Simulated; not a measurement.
# TbInZn2, r2SCAN: a self-consistent calculation at fixed positions

Program: an electronic-structure code (development build), plane waves with its own PAW datasets. The cell is a known structure type with other elements put in, then strained and with its atoms displaced. It was generated, and needn't be a real material.

## Input

Lengths are in Å, energies in eV and positions fractional. Keys for the starting density, mixing and convergence are left out.

```yaml
crystal:
  lattice:
    - [-0.012974, 3.258346, 3.239334]
    - [3.245411, -0.034316, 3.260676]
    - [3.235557, 3.269835, -0.024462]
  atoms:
    - { symbol: Tb, position: [0.536592, 0.515087, 0.4761] }
    - { symbol: In, position: [0.997178, 0.044779, 0.952361] }
    - { symbol: Zn, position: [0.236223, 0.275408, 0.195561] }
    - { symbol: Zn, position: [0.764877, 0.651186, 0.795566] }
kpoints:
  mp_grid: { grid: [5, 5, 5], shift: [0.0, 0.5, 0.0] }
magnetization:
  spin_polarized: false
scf:
  occupations: { method: fermi_dirac }
  lower_state_search: standard
hamiltonian:
  pseudopotentials: { kind: paw }
  xc: r2scan
basis:
  ecutwfc: 500
```

## Result

- Free energy: -22214.4784 eV per cell, -5553.6196 eV per atom (its zero depends on the PAW datasets)
- Energy extrapolated to zero smearing: -22214.4149 eV per cell
- Valence electrons: 56
- k-points at the start of the run: 63
- Spin: not polarised

Electrons near each atom are the smooth valence density's integral over a sphere (radii in Å: Tb 1.40, In 1.40, Zn 1.40). The spheres may overlap, only waves up to 11 Å⁻¹ are summed, and the values aren't ionic charges.

| Atom | Electrons |
|---|---|
| Tb 1 | 17.13 |
| In 2 | 11.75 |
| Zn 3 | 11.48 |
| Zn 4 | 11.64 |

Long-wave Fourier components of the smooth valence density, as its integral over the cell times exp(-iG·r), in electrons:

| h k l | d, Å | Re | Im |
|---|---|---|---|
| 0 1 0 | 3.793 | -11.8 | -2.87 |
| 0 0 1 | 3.778 | 1.06 | 0.79 |
| 1 0 0 | 3.761 | -2.45 | 3.27 |
| 1 1 1 | 3.741 | -4.55 | 2.63 |
| 1 0 1 | 3.281 | 3.79 | 1.13 |
| 1 1 0 | 3.262 | 3.08 | -9.90 |
| 0 1 1 | 3.247 | 3.36 | -3.68 |
| 0 1 -1 | 2.330 | 24.4 | -3.21 |
| 1 -1 0 | 2.316 | 26.8 | -2.46 |
| 1 0 -1 | 2.302 | 27.7 | -5.35 |
| 1 2 1 | 2.300 | 25.9 | 2.36 |
| 1 1 2 | 2.300 | 27.3 | 5.42 |
| 2 1 1 | 2.297 | 27.6 | 0.29 |
| 1 -1 1 | 1.987 | 5.00 | 0.66 |

This state isn't known to be the ground state.
